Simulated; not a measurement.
# As2Ho2V2, PBE: a self-consistent calculation at fixed positions

Program: an electronic-structure code (development build), plane waves with its own PAW datasets. The cell is a known structure type with other elements put in, then strained and with its atoms displaced. It was generated, and needn't be a real material.

## Input

Lengths are in Å, energies in eV and positions fractional. Keys for the starting density, mixing and convergence are left out.

```yaml
crystal:
  lattice:
    - [4.237279, 0.002991, -0.001634]
    - [0.002991, 4.241698, -0.002479]
    - [-0.00271, -0.004112, 7.028347]
  atoms:
    - { symbol: As, position: [0.024749, 0.506403, 0.731854] }
    - { symbol: As, position: [0.503111, 0.021904, 0.218218] }
    - { symbol: Ho, position: [0.033753, 0.494538, 0.352528] }
    - { symbol: Ho, position: [0.476165, 0.986839, 0.652656] }
    - { symbol: V, position: [0.007432, 0.960986, 0.993255] }
    - { symbol: V, position: [0.472954, 0.545408, 0.997432] }
kpoints:
  mp_grid: { grid: [4, 4, 3], shift: [0.5, 0.0, 0.0] }
magnetization:
  spin_polarized: false
scf:
  occupations: { method: fermi_dirac }
  lower_state_search: "off"
hamiltonian:
  pseudopotentials: { kind: paw }
  xc: pbe
basis:
  ecutwfc: 420
```

## Result

- Free energy: -38174.3821 eV per cell, -6362.3970 eV per atom (its zero depends on the PAW datasets)
- Energy extrapolated to zero smearing: -38173.6734 eV per cell
- Valence electrons: 98
- k-points at the start of the run: 24
- Spin: not polarised

Electrons near each atom are the smooth valence density's integral over a sphere (radii in Å: As 1.40, Ho 1.40, V 1.40). The spheres may overlap, only waves up to 11 Å⁻¹ are summed, and the values aren't ionic charges.

| Atom | Electrons |
|---|---|
| As 1 | 14.26 |
| As 2 | 14.24 |
| Ho 3 | 19.03 |
| Ho 4 | 19.01 |
| V 5 | 12.04 |
| V 6 | 12.07 |

Long-wave Fourier components of the smooth valence density, as its integral over the cell times exp(-iG·r), in electrons:

| h k l | d, Å | Re | Im |
|---|---|---|---|
| 0 0 1 | 7.028 | 2.51 | 1.25 |
| 0 1 0 | 4.242 | -0.07 | 5.05 |
| 1 0 0 | 4.237 | -0.17 | -9.83 |
| 0 1 -1 | 3.634 | 7.62 | 1.51 |
| 1 0 -1 | 3.630 | -4.99 | 3.33 |
| 0 1 1 | 3.630 | 0.44 | 7.01 |
| 1 0 1 | 3.628 | -2.39 | -0.49 |
| 0 0 2 | 3.514 | -11.8 | -5.50 |
| 1 1 0 | 3.000 | -30.1 | 3.51 |
| 1 -1 0 | 2.996 | -31.4 | 3.65 |
| 1 1 -1 | 2.760 | 25.5 | 0.77 |
| 1 1 1 | 2.758 | 33.1 | 1.30 |
| 1 -1 1 | 2.756 | 29.5 | -0.76 |
| 1 -1 -1 | 2.756 | 27.4 | -0.29 |

This state isn't known to be the ground state.
